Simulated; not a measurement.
# GeSrP2O8, PBE: a self-consistent calculation at fixed positions

Program: an electronic-structure code (development build), plane waves with its own PAW datasets. The cell is a known structure type with other elements put in, then strained and with its atoms displaced. It was generated, and needn't be a real material.

## Input

Lengths are in Å, energies in eV and positions fractional. Keys for the starting density, mixing and convergence are left out.

```yaml
crystal:
  lattice:
    - [4.084879, 2.497436, -0.033973]
    - [4.101411, -2.523387, 0.065817]
    - [0.653809, 0.148936, -7.717234]
  atoms:
    - { symbol: Ge, position: [0.003407, 0.974654, 0.004305] }
    - { symbol: Sr, position: [0.993484, 0.011031, 0.485374] }
    - { symbol: P, position: [0.379286, 0.380075, 0.805799] }
    - { symbol: P, position: [0.621557, 0.633025, 0.18772] }
    - { symbol: O, position: [0.239769, 0.249414, 0.950536] }
    - { symbol: O, position: [0.779819, 0.764565, 0.047347] }
    - { symbol: O, position: [0.302626, 0.327471, 0.625272] }
    - { symbol: O, position: [0.658986, 0.680826, 0.386632] }
    - { symbol: O, position: [0.754742, 0.231966, 0.82275] }
    - { symbol: O, position: [0.784578, 0.275514, 0.163064] }
    - { symbol: O, position: [0.27743, 0.783323, 0.176878] }
    - { symbol: O, position: [0.23023, 0.751467, 0.827443] }
kpoints:
  mp_grid: { grid: [4, 4, 3], shift: [0.5, 0.5, 0.5] }
magnetization:
  spin_polarized: false
scf:
  occupations: { method: fermi_dirac }
  lower_state_search: "off"
hamiltonian:
  pseudopotentials: { kind: paw }
  xc: pbe
basis:
  ecutwfc: 420
```

## Result

- Free energy: -13896.5384 eV per cell, -1158.0449 eV per atom (its zero depends on the PAW datasets)
- Energy extrapolated to zero smearing: -13896.5384 eV per cell
- Valence electrons: 82
- k-points at the start of the run: 24
- Spin: not polarised

Electrons near each atom are the smooth valence density's integral over a sphere (radii in Å: Ge 1.40, Sr 1.40, P 1.39, O 0.95). The spheres may overlap, only waves up to 11 Å⁻¹ are summed, and the values aren't ionic charges.

| Atom | Electrons |
|---|---|
| Ge 1 | 14.86 |
| Sr 2 | 7.88 |
| P 3 | 9.21 |
| P 4 | 9.71 |
| O 5 | 5.95 |
| O 6 | 5.98 |
| O 7 | 5.85 |
| O 8 | 5.78 |
| O 9 | 5.86 |
| O 10 | 5.98 |
| O 11 | 6.04 |
| O 12 | 5.96 |

Long-wave Fourier components of the smooth valence density, as its integral over the cell times exp(-iG·r), in electrons:

| h k l | d, Å | Re | Im |
|---|---|---|---|
| 0 0 1 | 7.715 | 20.7 | -0.39 |
| 0 1 0 | 4.293 | 10.2 | 1.44 |
| 1 0 0 | 4.256 | 11.2 | -0.63 |
| 1 1 0 | 4.080 | 20.2 | -1.04 |
| 0 0 2 | 3.858 | 10.6 | 0.17 |
| 1 0 1 | 3.852 | 20.6 | 0.07 |
| 0 1 1 | 3.765 | 20.1 | 0.47 |
| 0 1 -1 | 3.737 | -4.84 | 2.58 |
| 1 1 1 | 3.733 | -4.46 | 1.12 |
| 1 0 -1 | 3.613 | -2.90 | -0.26 |
| 1 1 -1 | 3.492 | 21.0 | 2.50 |
| 1 0 2 | 2.972 | 14.4 | 0.45 |
| 1 1 2 | 2.923 | -0.91 | 3.73 |
| 0 1 2 | 2.882 | 12.2 | 2.01 |

This state isn't known to be the ground state.
